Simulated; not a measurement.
# Au4Ga4, PBE: a self-consistent calculation at fixed positions

Program: an electronic-structure code (development build), plane waves with its own PAW datasets. The cell is strained, with displaced atoms. It was generated, and needn't be a real material.

## Input

Lengths are in Å, energies in eV and positions fractional. Keys for the starting density, mixing and convergence are left out.

```yaml
crystal:
  lattice:
    - [6.494623, -0.129542, 0.036724]
    - [-0.12691, 6.046779, 0.139684]
    - [0.019639, 0.07625, 3.454113]
  atoms:
    - { symbol: Au, position: [0.181285, 0.019998, 0.251934] }
    - { symbol: Au, position: [0.821729, 0.987466, 0.760762] }
    - { symbol: Au, position: [0.687929, 0.494775, 0.767207] }
    - { symbol: Au, position: [0.305654, 0.490854, 0.274594] }
    - { symbol: Ga, position: [0.592983, 0.197419, 0.244067] }
    - { symbol: Ga, position: [0.407549, 0.81029, 0.748833] }
    - { symbol: Ga, position: [0.085997, 0.305966, 0.747733] }
    - { symbol: Ga, position: [0.90396, 0.680291, 0.267907] }
kpoints:
  mp_grid: { grid: [3, 3, 5], shift: [0.5, 0.0, 0.0] }
magnetization:
  spin_polarized: false
scf:
  occupations: { method: gaussian, width: 0.1668 }
  lower_state_search: "off"
hamiltonian:
  pseudopotentials: { kind: paw }
  xc: pbe
basis:
  ecutwfc: 420
```

## Result

- Free energy: -67730.1603 eV per cell, -8466.2700 eV per atom (its zero depends on the PAW datasets)
- Energy extrapolated to zero smearing: -67730.1474 eV per cell
- Valence electrons: 128
- k-points at the start of the run: 23
- Spin: not polarised

Electrons near each atom are the smooth valence density's integral over a sphere (radii in Å: Au 1.40, Ga 1.40). The spheres may overlap, only waves up to 11 Å⁻¹ are summed, and the values aren't ionic charges.

| Atom | Electrons |
|---|---|
| Au 1 | 18.05 |
| Au 2 | 18.05 |
| Au 3 | 18.09 |
| Au 4 | 18.06 |
| Ga 5 | 12.22 |
| Ga 6 | 12.11 |
| Ga 7 | 12.43 |
| Ga 8 | 12.29 |

Long-wave Fourier components of the smooth valence density, as its integral over the cell times exp(-iG·r), in electrons:

| h k l | d, Å | Re | Im |
|---|---|---|---|
| 1 0 0 | 6.490 | 2.36 | 0.27 |
| 0 1 0 | 6.038 | -1.00 | -2.87 |
| 1 -1 0 | 4.515 | 13.3 | -0.50 |
| 1 1 0 | 4.332 | 7.56 | -1.07 |
| 0 0 1 | 3.451 | -0.82 | 0.12 |
| 2 0 0 | 3.245 | -19.1 | 0.02 |
| 1 0 1 | 3.063 | -24.3 | 3.56 |
| 0 1 1 | 3.057 | -1.24 | 0.01 |
| 1 0 -1 | 3.031 | 22.5 | 3.40 |
| 0 2 0 | 3.019 | 19.9 | 0.60 |
| 0 1 -1 | 2.939 | 4.65 | -2.08 |
| 2 -1 0 | 2.909 | 33.9 | 0.48 |
| 2 1 0 | 2.810 | -29.2 | 0.57 |
| 1 -2 0 | 2.782 | -7.40 | 2.24 |

This state isn't known to be the ground state.
